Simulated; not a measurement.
# Si2ThOs2, a composed functional: a self-consistent calculation at fixed positions

Program: an electronic-structure code (development build), plane waves with its own PAW datasets. The cell is strained, with displaced atoms. It was generated, and needn't be a real material.

## Input

Lengths are in Å, energies in eV and positions fractional. Keys for the starting density, mixing and convergence are left out.

```yaml
crystal:
  lattice:
    - [0.005215, 4.289349, 0.069535]
    - [4.200067, 0.005215, -0.007859]
    - [2.111842, 2.065875, -4.85841]
  atoms:
    - { symbol: Si, position: [0.386973, 0.394981, 0.226875] }
    - { symbol: Si, position: [0.634443, 0.65663, 0.728951] }
    - { symbol: Th, position: [0.975479, 0.061954, 0.971964] }
    - { symbol: Os, position: [0.7162, 0.215632, 0.494236] }
    - { symbol: Os, position: [0.244017, 0.707239, 0.534176] }
kpoints:
  mp_grid: { grid: [5, 5, 4], shift: [0.0, 0.5, 0.0] }
magnetization:
  spin_polarized: false
scf:
  occupations: { method: fermi_dirac }
  lower_state_search: "off"
hamiltonian:
  pseudopotentials: { kind: paw }
  xc:
    exchange: { pbe: { weight: 1.0, kappa: 1.22, mu: 0.1074 } }
    correlation: pbe
basis:
  ecutwfc: 420
```

## Result

- Free energy: -36669.2647 eV per cell, -7333.8529 eV per atom (its zero depends on the PAW datasets)
- Energy extrapolated to zero smearing: -36669.2237 eV per cell
- Valence electrons: 52
- k-points at the start of the run: 51
- Spin: not polarised

Electrons near each atom are the smooth valence density's integral over a sphere (radii in Å: Si 1.40, Th 1.40, Os 1.40). The spheres may overlap, only waves up to 11 Å⁻¹ are summed, and the values aren't ionic charges.

| Atom | Electrons |
|---|---|
| Si 1 | 3.77 |
| Si 2 | 4.42 |
| Th 3 | 8.61 |
| Os 4 | 15.15 |
| Os 5 | 15.13 |

Long-wave Fourier components of the smooth valence density, as its integral over the cell times exp(-iG·r), in electrons:

| h k l | d, Å | Re | Im |
|---|---|---|---|
| 0 0 1 | 4.887 | -17.8 | 3.66 |
| 1 0 0 | 3.975 | 1.25 | 0.90 |
| 1 0 1 | 3.880 | 7.75 | 1.90 |
| 0 1 1 | 3.864 | 0.72 | -1.56 |
| 0 1 0 | 3.853 | 2.31 | -1.98 |
| 1 1 1 | 3.004 | -11.3 | -5.47 |
| 1 -1 0 | 2.997 | -12.6 | 4.38 |
| 1 0 -1 | 2.636 | 3.15 | -0.39 |
| 1 -1 -1 | 2.584 | 17.8 | 0.46 |
| 1 1 0 | 2.583 | 16.7 | 4.91 |
| 0 1 2 | 2.579 | 6.88 | 0.20 |
| 0 1 -1 | 2.570 | 5.19 | -0.91 |
| 1 0 2 | 2.554 | -1.96 | 1.71 |
| 1 1 2 | 2.537 | 16.4 | 3.00 |

This state isn't known to be the ground state.
